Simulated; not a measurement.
# AsGe, r2SCAN: a self-consistent calculation at fixed positions

Program: an electronic-structure code (development build), plane waves with its own PAW datasets. The cell is a slab in vacuum. It was generated, and needn't be a real material.

## Input

Lengths are in Å, energies in eV and positions fractional. Keys for the starting density, mixing and convergence are left out.

```yaml
crystal:
  lattice:
    - [3.701819, 0.0, 0.0]
    - [0.039324, 3.697055, 0.0]
    - [0.0, 0.0, 17.60744994]
  atoms:
    - { symbol: As, position: [0.234092, 0.761824, 0.4827502] }
    - { symbol: Ge, position: [0.71951, 0.217416, 0.5172498] }
kpoints:
  mp_grid: { grid: [5, 5, 1], shift: [0.0, 0.5, 0.0] }
magnetization:
  spin_polarized: false
scf:
  occupations: { method: fermi_dirac, width: 0.0104 }
  lower_state_search: "off"
hamiltonian:
  pseudopotentials: { kind: paw }
  xc: r2scan
efield:
  axis: 3
  dipole_correction: true
basis:
  ecutwfc: 500
```

## Result

- Free energy: -9166.0416 eV per cell, -4583.0208 eV per atom (its zero depends on the PAW datasets)
- Energy extrapolated to zero smearing: -9166.0405 eV per cell
- Valence electrons: 29
- k-points at the start of the run: 13
- Spin: not polarised

Electrons near each atom are the smooth valence density's integral over a sphere (radii in Å: As 1.40, Ge 1.40). The spheres may overlap, only waves up to 11 Å⁻¹ are summed, and the values aren't ionic charges.

| Atom | Electrons |
|---|---|
| As 1 | 13.91 |
| Ge 2 | 12.65 |

Long-wave Fourier components of the smooth valence density, as its integral over the cell times exp(-iG·r), in electrons:

| h k l | d, Å | Re | Im |
|---|---|---|---|
| 0 0 1 | 17.607 | -28.4 | -0.12 |
| 0 0 2 | 8.804 | 26.7 | 0.21 |
| 0 0 3 | 5.869 | -24.3 | -0.27 |
| 0 0 4 | 4.402 | 21.4 | 0.27 |
| 1 0 0 | 3.702 | -0.90 | -0.88 |
| 0 1 0 | 3.697 | 3.03 | 0.93 |
| 1 0 1 | 3.622 | -1.42 | 0.51 |
| 1 0 -1 | 3.622 | 3.20 | 1.18 |
| 0 1 1 | 3.618 | -0.67 | -0.75 |
| 0 1 -1 | 3.618 | -5.28 | -1.02 |
| 0 0 5 | 3.522 | -18.4 | -0.22 |
| 1 0 2 | 3.412 | 3.61 | -0.10 |
| 1 0 -2 | 3.412 | -5.31 | -1.38 |
| 0 1 2 | 3.409 | -1.61 | 0.52 |

This state isn't known to be the ground state.
